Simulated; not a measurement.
# O7YV2Li2, r2SCAN: a self-consistent calculation at fixed positions

Program: an electronic-structure code (development build), plane waves with its own PAW datasets. The cell is a known structure type with other elements put in, then strained and with its atoms displaced. It was generated, and needn't be a real material.

## Input

Lengths are in Å, energies in eV and positions fractional. Keys for the starting density, mixing and convergence are left out.

```yaml
crystal:
  lattice:
    - [-2.799951, 2.768364, -0.021199]
    - [2.892247, 0.024009, 8.848398]
    - [2.762167, 2.730629, 0.047867]
  atoms:
    - { symbol: O, position: [0.286844, 0.568476, 0.650629] }
    - { symbol: O, position: [0.739993, 0.433762, 0.330494] }
    - { symbol: "Y", position: [0.992051, 0.975085, 0.966251] }
    - { symbol: O, position: [0.490552, 0.017984, 0.483383] }
    - { symbol: V, position: [0.39186, 0.773256, 0.597456] }
    - { symbol: V, position: [0.600777, 0.241174, 0.361718] }
    - { symbol: Li, position: [0.224457, 0.50925, 0.228646] }
    - { symbol: Li, position: [0.767934, 0.50352, 0.741739] }
    - { symbol: O, position: [0.080407, 0.221352, 0.38912] }
    - { symbol: O, position: [0.447717, 0.789328, 0.066417] }
    - { symbol: O, position: [0.850253, 0.785393, 0.586278] }
    - { symbol: O, position: [0.600751, 0.204469, 0.881111] }
kpoints:
  mp_grid: { grid: [5, 2, 5], shift: [0.5, 0.0, 0.5] }
magnetization:
  spin_polarized: false
scf:
  occupations: { method: fermi_dirac }
  lower_state_search: "off"
hamiltonian:
  pseudopotentials: { kind: paw }
  xc: r2scan
basis:
  ecutwfc: 500
```

## Result

- Free energy: -14096.7826 eV per cell, -1174.7319 eV per atom (its zero depends on the PAW datasets)
- Energy extrapolated to zero smearing: -14096.7263 eV per cell
- Valence electrons: 85
- k-points at the start of the run: 26
- Spin: not polarised

Electrons near each atom are the smooth valence density's integral over a sphere (radii in Å: O 0.95, Y 1.40, V 1.40, Li 1.40). The spheres may overlap, only waves up to 11 Å⁻¹ are summed, and the values aren't ionic charges.

| Atom | Electrons |
|---|---|
| O 1 | 5.71 |
| O 2 | 5.76 |
| Y 3 | 8.55 |
| O 4 | 5.70 |
| V 5 | 13.38 |
| V 6 | 13.41 |
| Li 7 | 3.53 |
| Li 8 | 3.39 |
| O 9 | 5.66 |
| O 10 | 5.74 |
| O 11 | 5.75 |
| O 12 | 5.67 |

Long-wave Fourier components of the smooth valence density, as its integral over the cell times exp(-iG·r), in electrons:

| h k l | d, Å | Re | Im |
|---|---|---|---|
| 0 1 0 | 8.812 | 7.10 | 0.99 |
| 0 2 0 | 4.406 | -15.0 | 2.41 |
| 1 -1 0 | 3.851 | -13.8 | 0.94 |
| 1 0 0 | 3.834 | -15.9 | 2.78 |
| 0 1 1 | 3.812 | -11.5 | 2.26 |
| 0 0 1 | 3.772 | -17.6 | -0.41 |
| 1 -2 0 | 3.287 | 19.9 | -3.92 |
| 0 2 1 | 3.276 | 13.7 | 3.22 |
| 1 1 0 | 3.255 | 11.7 | -0.53 |
| 0 1 -1 | 3.203 | 19.5 | -1.54 |
| 0 3 0 | 2.937 | -13.7 | 1.92 |
| 1 -1 -1 | 2.780 | 12.4 | -1.76 |
| 1 0 1 | 2.749 | 11.5 | 0.99 |
| 1 -2 -1 | 2.671 | 2.17 | -0.45 |

This state isn't known to be the ground state.
